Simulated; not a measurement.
# S8PdFeCr4, LDA: a self-consistent calculation at fixed positions

Program: an electronic-structure code (development build), plane waves with its own PAW datasets. The cell is a known structure type with other elements put in, then strained and with its atoms displaced. It was generated, and needn't be a real material.

## Input

Lengths are in Å, energies in eV and positions fractional. Keys for the starting density, mixing and convergence are left out.

```yaml
crystal:
  lattice:
    - [0.298898, 4.997238, 5.220673]
    - [5.094518, 0.335463, 5.184108]
    - [5.139251, 5.005406, 0.29073]
  atoms:
    - { symbol: S, position: [0.593822, 0.611544, 0.627282] }
    - { symbol: S, position: [0.163155, 0.612983, 0.605411] }
    - { symbol: S, position: [0.611451, 0.613117, 0.156188] }
    - { symbol: S, position: [0.61853, 0.147345, 0.607488] }
    - { symbol: S, position: [0.109949, 0.150809, 0.134708] }
    - { symbol: S, position: [0.609214, 0.133165, 0.113125] }
    - { symbol: S, position: [0.141953, 0.117828, 0.634595] }
    - { symbol: S, position: [0.13094, 0.616989, 0.118766] }
    - { symbol: Pd, position: [0.738964, 0.738359, 0.754142] }
    - { symbol: Fe, position: [0.981928, 0.006173, 0.990913] }
    - { symbol: Cr, position: [0.368072, 0.367023, 0.382414] }
    - { symbol: Cr, position: [0.874146, 0.384379, 0.371691] }
    - { symbol: Cr, position: [0.37344, 0.363148, 0.890492] }
    - { symbol: Cr, position: [0.387826, 0.874212, 0.363205] }
kpoints:
  mp_grid: { grid: [3, 3, 3], shift: [0.5, 0.5, 0.0] }
magnetization:
  spin_polarized: false
scf:
  occupations: { method: fermi_dirac }
  lower_state_search: "off"
hamiltonian:
  pseudopotentials: { kind: paw }
  xc: lda
basis:
  ecutwfc: 420
```

## Result

- Free energy: -31517.4982 eV per cell, -2251.2499 eV per atom (its zero depends on the PAW datasets)
- Energy extrapolated to zero smearing: -31517.1749 eV per cell
- Valence electrons: 138
- k-points at the start of the run: 14
- Spin: not polarised

Electrons near each atom are the smooth valence density's integral over a sphere (radii in Å: S 1.32, Pd 1.40, Fe 1.40, Cr 1.40). The spheres may overlap, only waves up to 11 Å⁻¹ are summed, and the values aren't ionic charges.

| Atom | Electrons |
|---|---|
| S 1 | 5.45 |
| S 2 | 5.38 |
| S 3 | 5.47 |
| S 4 | 5.42 |
| S 5 | 5.32 |
| S 6 | 5.57 |
| S 7 | 5.51 |
| S 8 | 5.44 |
| Pd 9 | 17.47 |
| Fe 10 | 16.27 |
| Cr 11 | 13.48 |
| Cr 12 | 13.44 |
| Cr 13 | 13.63 |
| Cr 14 | 13.51 |

Long-wave Fourier components of the smooth valence density, as its integral over the cell times exp(-iG·r), in electrons:

| h k l | d, Å | Re | Im |
|---|---|---|---|
| 1 1 1 | 6.073 | -2.44 | 6.08 |
| 0 0 1 | 5.624 | -2.33 | -2.96 |
| 1 0 0 | 5.604 | -6.75 | -1.99 |
| 0 1 0 | 5.542 | -5.52 | -4.54 |
| 1 1 0 | 5.044 | -2.47 | -0.97 |
| 0 1 1 | 4.954 | 0.58 | -0.26 |
| 1 0 1 | 4.817 | 0.61 | 1.70 |
| 1 2 1 | 3.621 | 25.7 | 2.43 |
| 2 1 1 | 3.600 | 25.4 | 2.38 |
| 1 1 2 | 3.577 | 25.4 | 8.20 |
| 1 0 -1 | 3.454 | 25.0 | 1.32 |
| 0 1 -1 | 3.378 | 24.9 | -1.78 |
| 1 -1 0 | 3.343 | 24.6 | 2.19 |
| 2 2 1 | 3.143 | 22.0 | 27.0 |

This state isn't known to be the ground state.
